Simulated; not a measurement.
# NaCdZr2F11, a composed functional: a self-consistent calculation at fixed positions

Program: an electronic-structure code (development build), plane waves with its own PAW datasets. The cell is a known structure type with other elements put in, at an estimated volume. It was generated, and needn't be a real material.

## Input

Lengths are in Å, energies in eV and positions fractional. Keys for the starting density, mixing and convergence are left out.

```yaml
crystal:
  lattice:
    - [4.654055, 3.452509, 0.0]
    - [4.654055, -3.452509, 0.0]
    - [3.513308, 0.0, -7.146276]
  atoms:
    - { symbol: Na, position: [0.0, 0.0, 0.0] }
    - { symbol: Cd, position: [0.0, 0.0, 0.5] }
    - { symbol: Zr, position: [0.50534, 0.50534, 0.76385] }
    - { symbol: Zr, position: [0.49466, 0.49466, 0.23615] }
    - { symbol: F, position: [0.5, 0.5, 0.5] }
    - { symbol: F, position: [0.3293, 0.6707, 0.0] }
    - { symbol: F, position: [0.6707, 0.3293, 0.0] }
    - { symbol: F, position: [0.2472, 0.2472, 0.3502] }
    - { symbol: F, position: [0.7528, 0.7528, 0.6498] }
    - { symbol: F, position: [0.267, 0.267, 0.8911] }
    - { symbol: F, position: [0.733, 0.733, 0.1089] }
    - { symbol: F, position: [0.222, 0.8098, 0.6862] }
    - { symbol: F, position: [0.1902, 0.778, 0.3138] }
    - { symbol: F, position: [0.778, 0.1902, 0.3138] }
    - { symbol: F, position: [0.8098, 0.222, 0.6862] }
kpoints:
  mp_grid: { grid: [4, 4, 3], shift: [0.5, 0.5, 0.5] }
magnetization:
  spin_polarized: false
scf:
  occupations: { method: fermi_dirac }
  lower_state_search: "off"
hamiltonian:
  pseudopotentials: { kind: paw }
  xc: { exchange: r2scan, correlation: pbesol }
total_charge: 1
basis:
  ecutwfc: 500
```

## Result

- Free energy: -27118.5465 eV per cell, -1807.9031 eV per atom (its zero depends on the PAW datasets)
- Energy extrapolated to zero smearing: -27118.4249 eV per cell
- Valence electrons: 129
- k-points at the start of the run: 16
- Spin: not polarised

Electrons near each atom are the smooth valence density's integral over a sphere (radii in Å: Na 1.40, Cd 1.40, Zr 1.40, F 0.96). The spheres may overlap, only waves up to 11 Å⁻¹ are summed, and the values aren't ionic charges.

| Atom | Electrons |
|---|---|
| Na 1 | 8.30 |
| Cd 2 | 18.82 |
| Zr 3 | 9.96 |
| Zr 4 | 9.96 |
| F 5 | 6.78 |
| F 6 | 6.76 |
| F 7 | 6.76 |
| F 8 | 6.76 |
| F 9 | 6.76 |
| F 10 | 6.73 |
| F 11 | 6.73 |
| F 12 | 6.73 |
| F 13 | 6.73 |
| F 14 | 6.73 |
| F 15 | 6.73 |

Long-wave Fourier components of the smooth valence density, as its integral over the cell times exp(-iG·r), in electrons:

| h k l | d, Å | Re | Im |
|---|---|---|---|
| 0 0 1 | 7.146 | -9.35 | 0.00 |
| 0 1 0 | 5.322 | 0.46 | 0.00 |
| 1 0 0 | 5.322 | 0.46 | 0.00 |
| 0 1 1 | 4.994 | -16.3 | 0.00 |
| 1 0 1 | 4.994 | -16.3 | 0.00 |
| 1 1 1 | 4.596 | -9.23 | 0.00 |
| 1 1 0 | 4.177 | 56.6 | 0.00 |
| 0 1 -1 | 3.789 | -10.5 | 0.00 |
| 1 0 -1 | 3.789 | -10.5 | 0.00 |
| 1 1 2 | 3.615 | 6.18 | 0.00 |
| 0 0 2 | 3.573 | 8.65 | 0.00 |
| 1 -1 0 | 3.453 | 37.5 | 0.00 |
| 0 1 2 | 3.449 | 40.2 | 0.00 |
| 1 0 2 | 3.449 | 40.2 | 0.00 |

This state isn't known to be the ground state.
